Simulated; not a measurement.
# SrTi, PBE: a self-consistent calculation at fixed positions

Program: an electronic-structure code (development build), plane waves with its own PAW datasets. The cell is a known structure type with other elements put in, then strained and with its atoms displaced. It was generated, and needn't be a real material.

## Input

Lengths are in Å, energies in eV and positions fractional. Keys for the starting density, mixing and convergence are left out.

```yaml
crystal:
  lattice:
    - [3.652178, -0.004182, -0.000486]
    - [-0.004182, 3.664781, 0.001347]
    - [-0.000486, 0.001347, 3.657101]
  atoms:
    - { symbol: Sr, position: [0.515292, 0.501243, 0.487259] }
    - { symbol: Ti, position: [0.020698, 0.026282, 0.991474] }
kpoints:
  mp_grid: { grid: [5, 5, 5], shift: [0.0, 0.5, 0.0] }
magnetization:
  spin_polarized: false
scf:
  occupations: { method: fermi_dirac }
  lower_state_search: "off"
hamiltonian:
  pseudopotentials: { kind: paw }
  xc: pbe
basis:
  ecutwfc: 420
```

## Result

- Free energy: -6041.6585 eV per cell, -3020.8293 eV per atom (its zero depends on the PAW datasets)
- Energy extrapolated to zero smearing: -6041.5944 eV per cell
- Valence electrons: 22
- k-points at the start of the run: 63
- Spin: not polarised

Electrons near each atom are the smooth valence density's integral over a sphere (radii in Å: Sr 1.40, Ti 1.40). The spheres may overlap, only waves up to 11 Å⁻¹ are summed, and the values aren't ionic charges.

| Atom | Electrons |
|---|---|
| Sr 1 | 8.29 |
| Ti 2 | 10.68 |

Long-wave Fourier components of the smooth valence density, as its integral over the cell times exp(-iG·r), in electrons:

| h k l | d, Å | Re | Im |
|---|---|---|---|
| 0 1 0 | 3.665 | 2.53 | -1.32 |
| 0 0 1 | 3.657 | 2.64 | -0.01 |
| 1 0 0 | 3.652 | 2.59 | -0.53 |
| 1 -1 0 | 2.590 | 10.1 | -0.11 |
| 0 1 1 | 2.590 | 10.1 | -0.44 |
| 0 1 -1 | 2.588 | 9.97 | -1.71 |
| 1 0 -1 | 2.585 | 9.95 | -1.82 |
| 1 1 0 | 2.584 | 9.82 | -2.24 |
| 1 0 1 | 2.584 | 10.1 | -0.55 |
| 1 -1 -1 | 2.114 | 2.51 | 0.35 |
| 1 -1 1 | 2.113 | 2.45 | 0.48 |
| 1 1 1 | 2.111 | 2.32 | -1.16 |
| 1 1 -1 | 2.110 | 2.21 | -1.27 |
| 0 2 0 | 1.832 | 6.05 | -1.48 |

This state isn't known to be the ground state.
